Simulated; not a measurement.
# Tl2Tm2, r2SCAN: a self-consistent calculation at fixed positions

Program: an electronic-structure code (development build), plane waves with its own PAW datasets. The cell is a slab in vacuum. It was generated, and needn't be a real material.

## Input

Lengths are in Å, energies in eV and positions fractional. Keys for the starting density, mixing and convergence are left out.

```yaml
crystal:
  lattice:
    - [3.840924, 0.0, 0.0]
    - [0.035533, -5.315475, 0.0]
    - [0.0, 0.0, 19.66069597]
  atoms:
    - { symbol: Tl, position: [0.991339, 0.741582, 0.43233465] }
    - { symbol: Tl, position: [0.029753, 0.232389, 0.56766536] }
    - { symbol: Tm, position: [0.511245, 0.240115, 0.43678991], spin: 2.0 }
    - { symbol: Tm, position: [0.517412, 0.730451, 0.56553664], spin: -2.0 }
kpoints:
  mp_grid: { grid: [5, 4, 1], shift: [0.0, 0.5, 0.0] }
magnetization:
  spin_polarized: true
scf:
  occupations: { method: fermi_dirac, width: 0.0294 }
hamiltonian:
  pseudopotentials: { kind: paw }
  xc: r2scan
efield:
  axis: 3
  dipole_correction: true
  amplitude: -0.001
basis:
  ecutwfc: 500
```

## Result

- Free energy: -48762.8112 eV per cell, -12190.7028 eV per atom (its zero depends on the PAW datasets)
- Energy extrapolated to zero smearing: -48762.7969 eV per cell
- Valence electrons: 72
- k-points at the start of the run: 10
- Spin: collinear
- Total spin moment of the cell: about 0.0 μB

Electrons near each atom are the smooth valence density's integral over a sphere (radii in Å: Tl 1.40, Tm 1.40). The spheres may overlap, only waves up to 11 Å⁻¹ are summed, and the values aren't ionic charges. The spin moments are the program's own, from other spheres that don't overlap.

| Atom | Electrons | Spin moment, μB |
|---|---|---|
| Tl 1 | 11.38 | 0.01 |
| Tl 2 | 11.39 | -0.01 |
| Tm 3 | 20.76 | 1.39 |
| Tm 4 | 20.75 | -1.38 |

Long-wave Fourier components of the smooth valence density, as its integral over the cell times exp(-iG·r), in electrons:

| h k l | d, Å | Re | Im |
|---|---|---|---|
| 0 0 1 | 19.661 | -65.0 | 0.30 |
| 0 0 2 | 9.830 | 46.3 | -0.44 |
| 0 0 3 | 6.554 | -21.2 | 0.32 |
| 0 1 0 | 5.316 | -0.58 | -0.07 |
| 0 1 1 | 5.131 | -6.10 | -0.55 |
| 0 1 -1 | 5.131 | 7.16 | 0.89 |
| 0 0 4 | 4.915 | -4.21 | 0.05 |
| 0 1 2 | 4.676 | 12.0 | 0.89 |
| 0 1 -2 | 4.676 | -12.8 | -1.77 |
| 0 1 3 | 4.128 | -16.3 | -0.96 |
| 0 1 -3 | 4.128 | 16.7 | 2.50 |
| 0 0 5 | 3.932 | 24.8 | -0.57 |
| 1 0 0 | 3.841 | -17.9 | 2.03 |
| 1 0 1 | 3.770 | 17.2 | -2.14 |

This state isn't known to be the ground state. An open f shell has many self-consistent states, and a run often ends in a higher one.
